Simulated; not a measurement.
# Li4Br4, a composed functional: a self-consistent calculation at fixed positions

Program: an electronic-structure code (development build), plane waves with its own PAW datasets. The cell is a known structure type with other elements put in, at an estimated volume. It was generated, and needn't be a real material.

## Input

Lengths are in Å, energies in eV and positions fractional. Keys for the starting density, mixing and convergence are left out.

```yaml
crystal:
  lattice:
    - [3.769402, 0.0, 0.0]
    - [0.0, 6.463519, 0.0]
    - [-0.056442, 0.0, 6.344247]
  atoms:
    - { symbol: Li, position: [0.132, 0.5019, 0.45797] }
    - { symbol: Li, position: [0.632, 0.0019, 0.45797] }
    - { symbol: Li, position: [0.132, 0.4981, 0.95798] }
    - { symbol: Li, position: [0.632, 0.9981, 0.95797] }
    - { symbol: Br, position: [0.13069, 0.16775, 0.70856] }
    - { symbol: Br, position: [0.63069, 0.66775, 0.70856] }
    - { symbol: Br, position: [0.13069, 0.83225, 0.20856] }
    - { symbol: Br, position: [0.63069, 0.33225, 0.20856] }
kpoints:
  mp_grid: { grid: [5, 3, 3], shift: [0.0, 0.0, 0.0] }
magnetization:
  spin_polarized: false
scf:
  occupations: { method: tetrahedron }
  lower_state_search: "off"
hamiltonian:
  pseudopotentials: { kind: paw }
  xc: { exchange: rpw86, correlation: pbe }
basis:
  ecutwfc: 420
```

## Result

- Free energy: -12107.9228 eV per cell, -1513.4904 eV per atom (its zero depends on the PAW datasets)
- Valence electrons: 40
- k-points at the start of the run: 16
- Spin: not polarised

Electrons near each atom are the smooth valence density's integral over a sphere (radii in Å: Li 1.40, Br 1.40). The spheres may overlap, only waves up to 11 Å⁻¹ are summed, and the values aren't ionic charges.

| Atom | Electrons |
|---|---|
| Li 1 | 2.66 |
| Li 2 | 2.66 |
| Li 3 | 2.66 |
| Li 4 | 2.66 |
| Br 5 | 6.16 |
| Br 6 | 6.16 |
| Br 7 | 6.16 |
| Br 8 | 6.16 |

Long-wave Fourier components of the smooth valence density, as its integral over the cell times exp(-iG·r), in electrons:

| h k l | d, Å | Re | Im |
|---|---|---|---|
| 1 1 0 | 3.256 | -0.64 | 0.78 |
| 1 -1 0 | 3.256 | -0.64 | 0.78 |
| 0 2 0 | 3.232 | 0.81 | 0.00 |
| 0 0 2 | 3.172 | -4.67 | -2.61 |
| 1 1 -1 | 2.906 | -4.53 | 8.31 |
| 1 -1 -1 | 2.906 | 4.53 | -8.31 |
| 1 1 1 | 2.888 | 7.86 | -5.04 |
| 1 -1 1 | 2.888 | -7.86 | 5.04 |
| 0 2 1 | 2.880 | 8.81 | 2.53 |
| 0 2 -1 | 2.880 | -8.81 | 2.53 |
| 1 1 -2 | 2.281 | -1.97 | 8.88 |
| 1 -1 -2 | 2.281 | -1.97 | 8.88 |
| 0 2 2 | 2.264 | 7.86 | 4.56 |
| 0 2 -2 | 2.264 | 7.86 | -4.56 |

This state isn't known to be the ground state.
